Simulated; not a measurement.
# As2Cd6Se6, a composed functional: a self-consistent calculation at fixed positions

Program: an electronic-structure code (development build), plane waves with its own PAW datasets. The cell is a known structure type with other elements put in, then strained and with its atoms displaced. It was generated, and needn't be a real material.

## Input

Lengths are in Å, energies in eV and positions fractional. Keys for the starting density, mixing and convergence are left out.

```yaml
crystal:
  lattice:
    - [5.751521, 3.259246, 3.209554]
    - [-5.740931, 3.55418, 2.859574]
    - [0.260715, -6.683978, 2.889949]
  atoms:
    - { symbol: As, position: [0.003939, 0.000891, 0.000117] }
    - { symbol: As, position: [0.504379, 0.520378, 0.515108] }
    - { symbol: Cd, position: [0.484813, 0.275121, 0.924255] }
    - { symbol: Cd, position: [0.914144, 0.478053, 0.280442] }
    - { symbol: Cd, position: [0.285528, 0.926861, 0.47353] }
    - { symbol: Cd, position: [0.410623, 0.782971, 0.984488] }
    - { symbol: Cd, position: [0.78922, 0.966068, 0.42541] }
    - { symbol: Cd, position: [0.974384, 0.424835, 0.776587] }
    - { symbol: Se, position: [0.583367, 0.259344, 0.276156] }
    - { symbol: Se, position: [0.271313, 0.577175, 0.236969] }
    - { symbol: Se, position: [0.246073, 0.275617, 0.590615] }
    - { symbol: Se, position: [0.767623, 0.730583, 0.073404] }
    - { symbol: Se, position: [0.752011, 0.07827, 0.769712] }
    - { symbol: Se, position: [0.091711, 0.773336, 0.752528] }
kpoints:
  mp_grid: { grid: [3, 3, 3], shift: [0.5, 0.5, 0.5] }
magnetization:
  spin_polarized: false
scf:
  occupations: { method: fermi_dirac }
  lower_state_search: "off"
hamiltonian:
  pseudopotentials: { kind: paw }
  xc: { exchange: r2scan, correlation: pbesol }
basis:
  ecutwfc: 500
```

## Result

- Free energy: -92305.8320 eV per cell, -6593.2737 eV per atom (its zero depends on the PAW datasets)
- Energy extrapolated to zero smearing: -92305.6926 eV per cell
- Valence electrons: 246
- k-points at the start of the run: 14
- Spin: not polarised

Electrons near each atom are the smooth valence density's integral over a sphere (radii in Å: As 1.40, Cd 1.40, Se 1.40). The spheres may overlap, only waves up to 11 Å⁻¹ are summed, and the values aren't ionic charges.

| Atom | Electrons |
|---|---|
| As 1 | 13.98 |
| As 2 | 13.93 |
| Cd 3 | 18.69 |
| Cd 4 | 18.69 |
| Cd 5 | 18.71 |
| Cd 6 | 18.68 |
| Cd 7 | 18.74 |
| Cd 8 | 18.69 |
| Se 9 | 15.13 |
| Se 10 | 15.07 |
| Se 11 | 15.08 |
| Se 12 | 15.07 |
| Se 13 | 15.11 |
| Se 14 | 15.19 |

Long-wave Fourier components of the smooth valence density, as its integral over the cell times exp(-iG·r), in electrons:

| h k l | d, Å | Re | Im |
|---|---|---|---|
| 1 0 0 | 6.824 | 0.26 | 0.16 |
| 0 1 0 | 6.597 | -2.07 | 2.48 |
| 0 0 1 | 6.588 | 1.39 | 1.75 |
| 0 1 -1 | 5.933 | -15.6 | -1.76 |
| 1 -1 0 | 5.732 | -13.7 | -3.02 |
| 1 0 -1 | 5.668 | -14.0 | -3.01 |
| 1 -1 1 | 4.506 | -5.56 | -3.07 |
| 1 1 -1 | 4.449 | 4.63 | 1.35 |
| 1 -1 -1 | 4.163 | -0.93 | -2.72 |
| 1 0 1 | 4.156 | 10.9 | 26.0 |
| 1 1 0 | 4.135 | 12.6 | 23.3 |
| 0 1 1 | 3.964 | 10.4 | 27.8 |
| 0 2 -1 | 3.542 | -34.5 | 9.49 |
| 0 1 -2 | 3.537 | 34.4 | 11.1 |

This state isn't known to be the ground state.
